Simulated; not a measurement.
# Ni4Fe4F8, a composed functional: a self-consistent calculation at fixed positions

Program: an electronic-structure code (development build), plane waves with its own PAW datasets. The cell is a known structure type with other elements put in, then strained and with its atoms displaced. It was generated, and needn't be a real material.

## Input

Lengths are in Å, energies in eV and positions fractional. Keys for the starting density, mixing and convergence are left out.

```yaml
crystal:
  lattice:
    - [4.633287, 2.0e-05, -0.000859]
    - [2.0e-05, 4.62429, 0.002705]
    - [-0.001715, 0.005404, 9.262183]
  atoms:
    - { symbol: Ni, position: [0.018897, 0.005653, 0.005537] }
    - { symbol: Ni, position: [0.009652, 0.019497, 0.48786] }
    - { symbol: Ni, position: [0.993968, 0.021688, 0.247665] }
    - { symbol: Ni, position: [0.997364, 0.985347, 0.747773] }
    - { symbol: Fe, position: [0.002673, 0.483471, 0.991076] }
    - { symbol: Fe, position: [0.511299, 0.024555, 0.00292] }
    - { symbol: Fe, position: [0.988465, 0.495803, 0.495001] }
    - { symbol: Fe, position: [0.488197, 0.996088, 0.501891] }
    - { symbol: F, position: [0.269167, 0.24109, 0.125753] }
    - { symbol: F, position: [0.2514, 0.765608, 0.877584] }
    - { symbol: F, position: [0.72831, 0.746, 0.130654] }
    - { symbol: F, position: [0.756459, 0.250855, 0.872656] }
    - { symbol: F, position: [0.239946, 0.752735, 0.370753] }
    - { symbol: F, position: [0.25242, 0.234422, 0.633263] }
    - { symbol: F, position: [0.732663, 0.264655, 0.374912] }
    - { symbol: F, position: [0.751635, 0.749894, 0.637195] }
kpoints:
  mp_grid: { grid: [4, 4, 2], shift: [0.5, 0.5, 0.0] }
magnetization:
  spin_polarized: false
scf:
  occupations: { method: fermi_dirac, width: 0.0253 }
  lower_state_search: "off"
hamiltonian:
  pseudopotentials: { kind: paw }
  xc: { exchange: r2scan, correlation: pbe }
basis:
  ecutwfc: 500
```

## Result

- Free energy: -47774.3189 eV per cell, -2985.8949 eV per atom (its zero depends on the PAW datasets)
- Energy extrapolated to zero smearing: -47774.3119 eV per cell
- Valence electrons: 192
- k-points at the start of the run: 16
- Spin: not polarised

Electrons near each atom are the smooth valence density's integral over a sphere (radii in Å: Ni 1.38, Fe 1.40, F 0.96). The spheres may overlap, only waves up to 11 Å⁻¹ are summed, and the values aren't ionic charges.

| Atom | Electrons |
|---|---|
| Ni 1 | 18.53 |
| Ni 2 | 18.48 |
| Ni 3 | 17.82 |
| Ni 4 | 17.99 |
| Fe 5 | 15.76 |
| Fe 6 | 15.98 |
| Fe 7 | 15.73 |
| Fe 8 | 15.74 |
| F 9 | 6.83 |
| F 10 | 6.80 |
| F 11 | 6.76 |
| F 12 | 6.83 |
| F 13 | 6.81 |
| F 14 | 6.81 |
| F 15 | 6.80 |
| F 16 | 6.77 |

Long-wave Fourier components of the smooth valence density, as its integral over the cell times exp(-iG·r), in electrons:

| h k l | d, Å | Re | Im |
|---|---|---|---|
| 0 0 1 | 9.262 | 0.61 | -1.39 |
| 1 0 0 | 4.633 | 61.3 | -1.22 |
| 0 0 2 | 4.631 | 51.6 | 2.00 |
| 0 1 0 | 4.624 | 63.5 | -6.74 |
| 1 0 -1 | 4.144 | -0.79 | -0.51 |
| 1 0 1 | 4.143 | -0.67 | -0.18 |
| 0 1 1 | 4.139 | -2.76 | -2.91 |
| 0 1 -1 | 4.135 | 3.84 | -0.89 |
| 1 0 -2 | 3.276 | -0.09 | -7.95 |
| 1 0 2 | 3.275 | 0.01 | 1.27 |
| 0 1 2 | 3.274 | 0.47 | -8.49 |
| 1 1 0 | 3.273 | 9.07 | -6.88 |
| 1 -1 0 | 3.273 | 9.07 | -2.59 |
| 0 1 -2 | 3.270 | -0.16 | -2.18 |

This state isn't known to be the ground state.
